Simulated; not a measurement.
# Ba2F2Rh2Sb2, PBE: a self-consistent calculation at fixed positions

Program: an electronic-structure code (development build), plane waves with its own PAW datasets. The cell is a known structure type with other elements put in, at an estimated volume. It was generated, and needn't be a real material.

## Input

Lengths are in Å, energies in eV and positions fractional. Keys for the starting density, mixing and convergence are left out.

```yaml
crystal:
  lattice:
    - [4.407465, 0.0, 0.0]
    - [0.0, 4.407465, 0.0]
    - [0.0, 0.0, 9.710861]
  atoms:
    - { symbol: Ba, position: [0.75, 0.75, 0.35079] }
    - { symbol: Ba, position: [0.25, 0.25, 0.64921] }
    - { symbol: F, position: [0.25, 0.75, 0.5] }
    - { symbol: F, position: [0.75, 0.25, 0.5] }
    - { symbol: Rh, position: [0.25, 0.75, 0.0], spin: 1, spin_axis: [0.79638, -0.31357, 0.51716] }
    - { symbol: Rh, position: [0.75, 0.25, 0.0], spin: 1, spin_axis: [0.53089, -0.66076, 0.53061] }
    - { symbol: Sb, position: [0.25, 0.25, 0.16604] }
    - { symbol: Sb, position: [0.75, 0.75, 0.83396] }
kpoints:
  mp_grid: { grid: [4, 4, 2], shift: [0.0, 0.0, 0.5] }
magnetization:
  noncollinear: true
  spin_orbit: false
scf:
  occupations: { method: fermi_dirac, width: 0.0148 }
hamiltonian:
  pseudopotentials: { kind: paw }
  xc: pbe
basis:
  ecutwfc: 420
```

## Result

- Free energy: -39299.7369 eV per cell, -4912.4671 eV per atom (its zero depends on the PAW datasets)
- Energy extrapolated to zero smearing: -39299.7367 eV per cell
- Valence electrons: 98
- k-points at the start of the run: 6
- Spin: spinor wavefunctions, with every site's spin moment under 0.01 μB

Electrons near each atom are the smooth valence density's integral over a sphere (radii in Å: Ba 1.40, F 0.96, Rh 1.40, Sb 1.40). The spheres may overlap, only waves up to 11 Å⁻¹ are summed, and the values aren't ionic charges.

| Atom | Electrons |
|---|---|
| Ba 1 | 7.38 |
| Ba 2 | 7.38 |
| F 3 | 6.71 |
| F 4 | 6.71 |
| Rh 5 | 16.08 |
| Rh 6 | 16.08 |
| Sb 7 | 13.18 |
| Sb 8 | 13.18 |

Long-wave Fourier components of the smooth valence density, as its integral over the cell times exp(-iG·r), in electrons:

| h k l | d, Å | Re | Im |
|---|---|---|---|
| 0 0 1 | 9.711 | 22.6 | 0.00 |
| 0 0 2 | 4.855 | 25.5 | 0.00 |
| 0 1 1 | 4.013 | -10.3 | 0.00 |
| 0 1 -1 | 4.013 | 10.3 | 0.00 |
| 1 0 1 | 4.013 | -10.3 | 0.00 |
| 1 0 -1 | 4.013 | 10.3 | 0.00 |
| 0 1 2 | 3.264 | -24.0 | 0.00 |
| 0 1 -2 | 3.264 | 24.0 | 0.00 |
| 1 0 2 | 3.264 | -24.0 | 0.00 |
| 1 0 -2 | 3.264 | 24.0 | 0.00 |
| 0 0 3 | 3.237 | -0.37 | 0.00 |
| 1 1 0 | 3.116 | 7.71 | 0.00 |
| 1 -1 0 | 3.116 | -7.71 | 0.00 |
| 1 1 1 | 2.967 | 5.38 | 0.00 |

This state isn't known to be the ground state.
